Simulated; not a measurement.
# Mo2InO8Rb, BLYP: a self-consistent calculation at fixed positions

Program: an electronic-structure code (development build), plane waves with its own PAW datasets. The cell is a slab in vacuum. It was generated, and needn't be a real material.

## Input

Lengths are in Å, energies in eV and positions fractional. Keys for the starting density, mixing and convergence are left out.

```yaml
crystal:
  lattice:
    - [5.961484, 0.0, 0.0]
    - [0.150745, -7.98447, 0.0]
    - [0.0, 0.0, 15.48615]
  atoms:
    - { symbol: Mo, position: [0.866134, 0.24916, 0.14818] }
    - { symbol: Mo, position: [0.385307, 0.760725, 0.034686] }
    - { symbol: In, position: [0.345939, 0.012358, 0.260472] }
    - { symbol: O, position: [0.870824, 0.498785, 0.146835] }
    - { symbol: O, position: [0.388271, 0.516356, 0.034082] }
    - { symbol: Rb, position: [0.353272, 0.521816, 0.256422] }
    - { symbol: O, position: [0.890176, 0.175039, 0.02663] }
    - { symbol: O, position: [0.128424, 0.188408, 0.210214] }
    - { symbol: O, position: [0.579629, 0.182249, 0.209442] }
    - { symbol: O, position: [0.568116, 0.845741, 0.307566] }
    - { symbol: O, position: [0.360024, 0.831583, 0.158293] }
    - { symbol: O, position: [0.118797, 0.846291, 0.307253] }
kpoints:
  mp_grid: { grid: [3, 3, 1], shift: [0.5, 0.5, 0.0] }
magnetization:
  spin_polarized: false
scf:
  occupations: { method: fermi_dirac }
  lower_state_search: "off"
hamiltonian:
  pseudopotentials: { kind: paw }
  xc: blyp
basis:
  ecutwfc: 420
```

## Result

- Free energy: -23375.1631 eV per cell, -1947.9303 eV per atom (its zero depends on the PAW datasets)
- Energy extrapolated to zero smearing: -23374.9446 eV per cell
- Valence electrons: 98
- k-points at the start of the run: 5
- Spin: not polarised

Electrons near each atom are the smooth valence density's integral over a sphere (radii in Å: Mo 1.40, In 1.40, O 0.95, Rb 1.40). The spheres may overlap, only waves up to 11 Å⁻¹ are summed, and the values aren't ionic charges.

| Atom | Electrons |
|---|---|
| Mo 1 | 12.72 |
| Mo 2 | 12.35 |
| In 3 | 11.82 |
| O 4 | 5.44 |
| O 5 | 5.39 |
| Rb 6 | 7.43 |
| O 7 | 5.44 |
| O 8 | 5.67 |
| O 9 | 5.58 |
| O 10 | 5.36 |
| O 11 | 5.51 |
| O 12 | 5.34 |

Long-wave Fourier components of the smooth valence density, as its integral over the cell times exp(-iG·r), in electrons:

| h k l | d, Å | Re | Im |
|---|---|---|---|
| 0 0 1 | 15.486 | 37.4 | -69.8 |
| 0 1 0 | 7.984 | 9.82 | -0.61 |
| 0 0 2 | 7.743 | -23.7 | -28.2 |
| 0 1 1 | 7.097 | -10.6 | -15.3 |
| 0 1 -1 | 7.097 | -1.46 | 8.02 |
| 1 0 0 | 5.960 | -12.7 | -16.4 |
| 1 0 1 | 5.563 | -14.7 | 6.91 |
| 1 0 -1 | 5.563 | 9.74 | -9.03 |
| 0 1 2 | 5.559 | -27.9 | 15.9 |
| 0 1 -2 | 5.559 | -0.05 | 1.95 |
| 0 0 3 | 5.162 | 2.00 | 10.6 |
| 1 1 0 | 4.820 | 19.0 | -27.6 |
| 1 -1 0 | 4.734 | -24.3 | 16.2 |
| 1 0 2 | 4.723 | 8.39 | 3.21 |

This state isn't known to be the ground state.
